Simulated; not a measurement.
# Ni2Cr4O8, PBE +U: a self-consistent calculation at fixed positions

Program: an electronic-structure code (development build), plane waves with its own PAW datasets. The cell matches entry 2009227 of the Crystallography Open Database, at 0.991 times its volume per atom.

## Input

Lengths are in Å, energies in eV and positions fractional. Keys for the starting density, mixing and convergence are left out.

```yaml
crystal:
  lattice:
    - [-2.8964687, 2.8964687, 4.2277017]
    - [2.8964687, -2.8964687, 4.2277017]
    - [2.8964687, 2.8964687, -4.2277017]
  atoms:
    - { symbol: Ni, position: [0.625, 0.375, 0.25], spin: -2.0 }
    - { symbol: Ni, position: [0.375, 0.625, 0.75], spin: -2.0 }
    - { symbol: Cr, position: [0.0, 0.0, 0.0], spin: 3.0 }
    - { symbol: Cr, position: [0.0, 0.5, 0.0], spin: 3.0 }
    - { symbol: Cr, position: [0.5, 0.0, 0.5], spin: 3.0 }
    - { symbol: Cr, position: [0.0, 0.0, 0.5], spin: 3.0 }
    - { symbol: O, position: [0.2158, 0.2337, 0.9821] }
    - { symbol: O, position: [0.2337, 0.7516, 0.0179] }
    - { symbol: O, position: [0.7516, 0.2337, 0.5179] }
    - { symbol: O, position: [0.2337, 0.2158, 0.4821] }
    - { symbol: O, position: [0.7842, 0.7663, 0.0179] }
    - { symbol: O, position: [0.7663, 0.7842, 0.5179] }
    - { symbol: O, position: [0.2484, 0.7663, 0.4821] }
    - { symbol: O, position: [0.7663, 0.2484, 0.9821] }
kpoints:
  mp_grid: { grid: [4, 4, 5], shift: [0.5, 0.5, 0.0] }
magnetization:
  spin_polarized: true
scf:
  occupations: { method: fermi_dirac }
hamiltonian:
  pseudopotentials: { kind: paw }
  xc: pbe
  hubbard:
    projectors: atomic
    sites:
      - { species: Cr, l: d, u: 5.06, j: 0.62 }
      - { species: Ni, l: d, u: 5.24, j: 0.92 }
basis:
  ecutwfc: 420
```

## Result

- Free energy: -29718.0847 eV per cell, -2122.7203 eV per atom (its zero depends on the PAW datasets)
- Energy extrapolated to zero smearing: -29718.0846 eV per cell
- Valence electrons: 140
- k-points at the start of the run: 40 (the crystal's symmetry wasn't imposed)
- Spin: collinear
- Total spin moment of the cell: about 8.0 μB

Electrons near each atom are the smooth valence density's integral over a sphere (radii in Å: Ni 1.38, Cr 1.40, O 0.95). The spheres may overlap, only waves up to 11 Å⁻¹ are summed, and the values aren't ionic charges. The spin moments are the program's own, from other spheres that don't overlap.

| Atom | Electrons | Spin moment, μB |
|---|---|---|
| Ni 1 | 17.69 | -1.62 |
| Ni 2 | 17.69 | -1.62 |
| Cr 3 | 14.21 | 2.43 |
| Cr 4 | 14.21 | 2.43 |
| Cr 5 | 14.21 | 2.43 |
| Cr 6 | 14.21 | 2.43 |
| O 7 | 5.79 | -0.07 |
| O 8 | 5.80 | -0.04 |
| O 9 | 5.79 | -0.07 |
| O 10 | 5.79 | -0.07 |
| O 11 | 5.79 | -0.07 |
| O 12 | 5.80 | -0.04 |
| O 13 | 5.79 | -0.07 |
| O 14 | 5.79 | -0.07 |

Long-wave Fourier components of the smooth valence density, as its integral over the cell times exp(-iG·r), in electrons:

| h k l | d, Å | Re | Im |
|---|---|---|---|
| 0 1 0 | 4.779 | 5.56 | -0.02 |
| 0 1 -1 | 4.779 | -5.53 | 0.00 |
| 1 0 0 | 4.779 | 5.53 | 0.00 |
| 1 0 -1 | 4.779 | 5.56 | 0.02 |
| 0 2 -1 | 2.942 | -27.4 | -0.05 |
| 1 1 0 | 2.942 | 27.4 | 0.05 |
| 1 1 -2 | 2.942 | -27.4 | 0.05 |
| 2 0 -1 | 2.942 | 27.4 | -0.05 |
| 1 -1 1 | 2.897 | -26.8 | 0.00 |
| 1 -1 -1 | 2.897 | 26.8 | -0.09 |
| 1 2 -2 | 2.534 | 30.8 | 0.00 |
| 1 2 -1 | 2.534 | 30.9 | 0.05 |
| 2 1 -2 | 2.534 | 30.9 | -0.05 |
| 2 1 -1 | 2.534 | -30.8 | 0.00 |

This state isn't known to be the ground state.
